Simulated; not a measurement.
# Mn2TbSi2, a composed functional: a self-consistent calculation at fixed positions

Program: an electronic-structure code (development build), plane waves with its own PAW datasets. The cell is a known structure type with other elements put in, at an estimated volume. It was generated, and needn't be a real material.

## Input

Lengths are in Å, energies in eV and positions fractional. Keys for the starting density, mixing and convergence are left out.

```yaml
crystal:
  lattice:
    - [0.0, 4.19201627, 0.0]
    - [4.19201627, 0.0, 0.0]
    - [2.09600813, 2.09600813, -4.82777817]
  atoms:
    - { symbol: Mn, position: [0.75, 0.25, 0.5] }
    - { symbol: Mn, position: [0.25, 0.75, 0.5] }
    - { symbol: Tb, position: [0.0, 0.0, 0.0] }
    - { symbol: Si, position: [0.371, 0.371, 0.258] }
    - { symbol: Si, position: [0.629, 0.629, 0.742] }
kpoints:
  mp_grid: { grid: [5, 5, 4], shift: [0.5, 0.5, 0.5] }
magnetization:
  spin_polarized: false
scf:
  occupations: { method: gaussian, width: 0.0391 }
  lower_state_search: standard
hamiltonian:
  pseudopotentials: { kind: paw }
  xc: { exchange: r2scan, correlation: pbe }
basis:
  ecutwfc: 500
```

## Result

- Free energy: -19036.1060 eV per cell, -3807.2212 eV per atom (its zero depends on the PAW datasets)
- Energy extrapolated to zero smearing: -19036.1040 eV per cell
- Valence electrons: 57
- k-points at the start of the run: 30
- Spin: not polarised

Electrons near each atom are the smooth valence density's integral over a sphere (radii in Å: Mn 1.40, Tb 1.40, Si 1.40). The spheres may overlap, only waves up to 11 Å⁻¹ are summed, and the values aren't ionic charges.

| Atom | Electrons |
|---|---|
| Mn 1 | 14.71 |
| Mn 2 | 14.71 |
| Tb 3 | 16.69 |
| Si 4 | 3.70 |
| Si 5 | 3.70 |

Long-wave Fourier components of the smooth valence density, as its integral over the cell times exp(-iG·r), in electrons:

| h k l | d, Å | Re | Im |
|---|---|---|---|
| 0 0 1 | 4.828 | -11.0 | 0.00 |
| 0 1 0 | 3.845 | 11.0 | 0.00 |
| 0 1 1 | 3.845 | 11.0 | 0.00 |
| 1 0 0 | 3.845 | 11.0 | 0.00 |
| 1 0 1 | 3.845 | 11.0 | 0.00 |
| 1 1 1 | 2.964 | -7.13 | 0.00 |
| 1 -1 0 | 2.964 | -7.14 | 0.00 |
| 0 1 2 | 2.553 | 11.0 | 0.00 |
| 0 1 -1 | 2.553 | 11.0 | 0.00 |
| 1 0 2 | 2.553 | 11.0 | 0.00 |
| 1 0 -1 | 2.553 | 11.0 | 0.00 |
| 1 1 2 | 2.526 | 28.3 | 0.00 |
| 1 -1 1 | 2.526 | 28.3 | 0.00 |
| 1 -1 -1 | 2.526 | 28.3 | 0.00 |

This state isn't known to be the ground state.
